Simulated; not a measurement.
# Be2O8C4, PBE: a self-consistent calculation at fixed positions

Program: an electronic-structure code (development build), plane waves with its own PAW datasets. The cell is a known structure type with other elements put in, then strained and with its atoms displaced. It was generated, and needn't be a real material.

## Input

Lengths are in Å, energies in eV and positions fractional. Keys for the starting density, mixing and convergence are left out.

```yaml
crystal:
  lattice:
    - [5.438507, -0.039051, 0.048259]
    - [-0.035204, 4.783998, 0.020583]
    - [-2.157977, 0.036715, 4.975397]
  atoms:
    - { symbol: Be, position: [0.000883, 0.991713, 0.002181] }
    - { symbol: Be, position: [0.499673, 0.504598, 0.496345] }
    - { symbol: O, position: [0.885586, 0.235795, 0.256756] }
    - { symbol: O, position: [0.616203, 0.728872, 0.239716] }
    - { symbol: O, position: [0.116647, 0.772486, 0.735812] }
    - { symbol: O, position: [0.385498, 0.271689, 0.753982] }
    - { symbol: O, position: [0.831097, 0.195393, 0.621126] }
    - { symbol: O, position: [0.677701, 0.696548, 0.894575] }
    - { symbol: O, position: [0.172649, 0.815997, 0.382687] }
    - { symbol: O, position: [0.323497, 0.308707, 0.104527] }
    - { symbol: C, position: [0.927914, 0.115272, 0.467574] }
    - { symbol: C, position: [0.584927, 0.624469, 0.02983] }
    - { symbol: C, position: [0.085912, 0.87962, 0.53534] }
    - { symbol: C, position: [0.41842, 0.376033, 0.962227] }
kpoints:
  mp_grid: { grid: [4, 4, 4], shift: [0.0, 0.0, 0.0] }
magnetization:
  spin_polarized: false
scf:
  occupations: { method: fermi_dirac }
  lower_state_search: "off"
hamiltonian:
  pseudopotentials: { kind: paw }
  xc: pbe
basis:
  ecutwfc: 420
```

## Result

- Free energy: -5720.8423 eV per cell, -408.6316 eV per atom (its zero depends on the PAW datasets)
- Energy extrapolated to zero smearing: -5720.8423 eV per cell
- Valence electrons: 68
- k-points at the start of the run: 36
- Spin: not polarised

Electrons near each atom are the smooth valence density's integral over a sphere (radii in Å: Be 1.31, O 0.95, C 1.06). The spheres may overlap, only waves up to 11 Å⁻¹ are summed, and the values aren't ionic charges.

| Atom | Electrons |
|---|---|
| Be 1 | 1.38 |
| Be 2 | 1.32 |
| O 3 | 6.05 |
| O 4 | 6.10 |
| O 5 | 6.18 |
| O 6 | 6.11 |
| O 7 | 6.03 |
| O 8 | 6.28 |
| O 9 | 6.17 |
| O 10 | 6.20 |
| C 11 | 6.28 |
| C 12 | 6.92 |
| C 13 | 6.95 |
| C 14 | 6.77 |

Long-wave Fourier components of the smooth valence density, as its integral over the cell times exp(-iG·r), in electrons:

| h k l | d, Å | Re | Im |
|---|---|---|---|
| 1 0 0 | 5.008 | 0.45 | -0.23 |
| 0 0 1 | 4.994 | 0.40 | 0.26 |
| 0 1 0 | 4.784 | 0.23 | 0.01 |
| 1 0 -1 | 4.527 | -19.6 | 0.75 |
| 1 -1 0 | 3.477 | 12.7 | -0.29 |
| 0 1 1 | 3.470 | -10.7 | 0.05 |
| 1 1 0 | 3.442 | 11.9 | -0.66 |
| 0 1 -1 | 3.440 | -11.9 | -0.08 |
| 1 -1 -1 | 3.316 | 5.82 | 0.59 |
| 1 1 -1 | 3.260 | -5.35 | -0.03 |
| 1 0 1 | 3.000 | -11.2 | 0.55 |
| 2 0 -1 | 2.699 | -0.12 | 0.17 |
| 1 0 -2 | 2.693 | -0.38 | 0.05 |
| 1 -1 1 | 2.542 | 20.6 | 0.58 |

This state isn't known to be the ground state.
